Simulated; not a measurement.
# Zn4Ca2Sb3, r2SCAN: a self-consistent calculation at fixed positions

Program: an electronic-structure code (development build), plane waves with its own PAW datasets. The cell is a crystal's, with a point defect. It was generated, and needn't be a real material.

## Input

Lengths are in Å, energies in eV and positions fractional. Keys for the starting density, mixing and convergence are left out.

```yaml
crystal:
  lattice:
    - [6.383979, 3.872435, -0.153723]
    - [-2.100011, 3.823968, -0.033671]
    - [-0.100886, -0.123592, 7.293446]
  atoms:
    - { symbol: Zn, position: [0.162414, 0.495522, 0.625979] }
    - { symbol: Zn, position: [0.663324, 0.001618, 0.63881] }
    - { symbol: Zn, position: [0.330312, 0.006244, 0.370416] }
    - { symbol: Zn, position: [0.836173, 0.493313, 0.368089] }
    - { symbol: Ca, position: [0.998513, 0.000766, 0.00429] }
    - { symbol: Ca, position: [0.498583, 0.48802, 0.99632] }
    - { symbol: Sb, position: [0.167083, 0.497221, 0.253968] }
    - { symbol: Sb, position: [0.336094, 0.995424, 0.74608] }
    - { symbol: Sb, position: [0.837831, 0.505362, 0.748063] }
kpoints:
  mp_grid: { grid: [3, 4, 3], shift: [0.5, 0.5, 0.5] }
magnetization:
  spin_polarized: false
scf:
  occupations: { method: cold, width: 0.1324 }
  lower_state_search: "off"
hamiltonian:
  pseudopotentials: { kind: paw }
  xc: r2scan
basis:
  ecutwfc: 500
```

## Result

- Free energy: -36446.1322 eV per cell, -4049.5702 eV per atom (its zero depends on the PAW datasets)
- Energy extrapolated to zero smearing: -36446.1313 eV per cell
- Valence electrons: 113
- k-points at the start of the run: 18
- Spin: not polarised

Electrons near each atom are the smooth valence density's integral over a sphere (radii in Å: Zn 1.40, Ca 1.40, Sb 1.40). The spheres may overlap, only waves up to 11 Å⁻¹ are summed, and the values aren't ionic charges.

| Atom | Electrons |
|---|---|
| Zn 1 | 11.31 |
| Zn 2 | 11.21 |
| Zn 3 | 11.19 |
| Zn 4 | 11.06 |
| Ca 5 | 8.42 |
| Ca 6 | 8.38 |
| Sb 7 | 13.35 |
| Sb 8 | 13.36 |
| Sb 9 | 13.34 |

Long-wave Fourier components of the smooth valence density, as its integral over the cell times exp(-iG·r), in electrons:

| h k l | d, Å | Re | Im |
|---|---|---|---|
| 1 0 0 | 7.455 | 7.29 | -12.0 |
| 0 0 1 | 7.288 | -13.6 | 13.5 |
| 1 0 -1 | 5.321 | 10.6 | 8.05 |
| 1 0 1 | 5.109 | -11.5 | -5.85 |
| 0 1 0 | 4.358 | -11.5 | -1.25 |
| 1 1 0 | 3.834 | -22.8 | -8.82 |
| 0 1 -1 | 3.764 | 1.67 | -10.6 |
| 2 0 0 | 3.728 | -19.9 | 9.34 |
| 0 1 1 | 3.717 | -0.59 | 11.0 |
| 1 -1 0 | 3.695 | -21.7 | -9.16 |
| 0 0 2 | 3.644 | -21.3 | -0.01 |
| 1 1 -1 | 3.441 | 22.5 | 6.67 |
| 2 0 -1 | 3.375 | 26.8 | 3.89 |
| 1 1 1 | 3.348 | 27.0 | -4.73 |

This state isn't known to be the ground state.
